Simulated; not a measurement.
# RuSnCa3, r2SCAN: a self-consistent calculation at fixed positions

Program: an electronic-structure code (development build), plane waves with its own PAW datasets. The cell is a known structure type with other elements put in, at an estimated volume. It was generated, and needn't be a real material.

## Input

Lengths are in Å, energies in eV and positions fractional. Keys for the starting density, mixing and convergence are left out.

```yaml
crystal:
  lattice:
    - [4.96765327, 0.0, 0.0]
    - [0.0, 4.96765327, 0.0]
    - [0.0, 0.0, 4.96765327]
  atoms:
    - { symbol: Ru, position: [0.0, 0.0, 0.0] }
    - { symbol: Sn, position: [0.5, 0.5, 0.5] }
    - { symbol: Ca, position: [0.0, 0.5, 0.5] }
    - { symbol: Ca, position: [0.5, 0.0, 0.5] }
    - { symbol: Ca, position: [0.5, 0.5, 0.0] }
kpoints:
  mp_grid: { grid: [4, 4, 4], shift: [0.5, 0.5, 0.5] }
magnetization:
  spin_polarized: false
scf:
  occupations: { method: gaussian, width: 0.0552 }
  lower_state_search: "off"
hamiltonian:
  pseudopotentials: { kind: paw }
  xc: r2scan
basis:
  ecutwfc: 500
```

## Result

- Free energy: -17386.0162 eV per cell, -3477.2032 eV per atom (its zero depends on the PAW datasets)
- Energy extrapolated to zero smearing: -17386.0103 eV per cell
- Valence electrons: 60
- k-points at the start of the run: 4
- Spin: not polarised

Electrons near each atom are the smooth valence density's integral over a sphere (radii in Å: Ru 1.40, Sn 1.40, Ca 1.40). The spheres may overlap, only waves up to 11 Å⁻¹ are summed, and the values aren't ionic charges.

| Atom | Electrons |
|---|---|
| Ru 1 | 14.74 |
| Sn 2 | 13.15 |
| Ca 3 | 8.82 |
| Ca 4 | 8.82 |
| Ca 5 | 8.82 |

Long-wave Fourier components of the smooth valence density, as its integral over the cell times exp(-iG·r), in electrons:

| h k l | d, Å | Re | Im |
|---|---|---|---|
| 0 0 1 | 4.968 | -5.83 | 0.00 |
| 0 1 0 | 4.968 | -5.83 | 0.00 |
| 1 0 0 | 4.968 | -5.83 | 0.00 |
| 0 1 1 | 3.513 | 14.1 | 0.00 |
| 0 1 -1 | 3.513 | 14.1 | 0.00 |
| 1 0 1 | 3.513 | 14.1 | 0.00 |
| 1 0 -1 | 3.513 | 14.1 | 0.00 |
| 1 1 0 | 3.513 | 14.1 | 0.00 |
| 1 -1 0 | 3.513 | 14.1 | 0.00 |
| 1 1 1 | 2.868 | 17.6 | 0.00 |
| 1 1 -1 | 2.868 | 17.6 | 0.00 |
| 1 -1 1 | 2.868 | 17.6 | 0.00 |
| 1 -1 -1 | 2.868 | 17.6 | 0.00 |
| 0 0 2 | 2.484 | 28.8 | 0.00 |

This state isn't known to be the ground state.
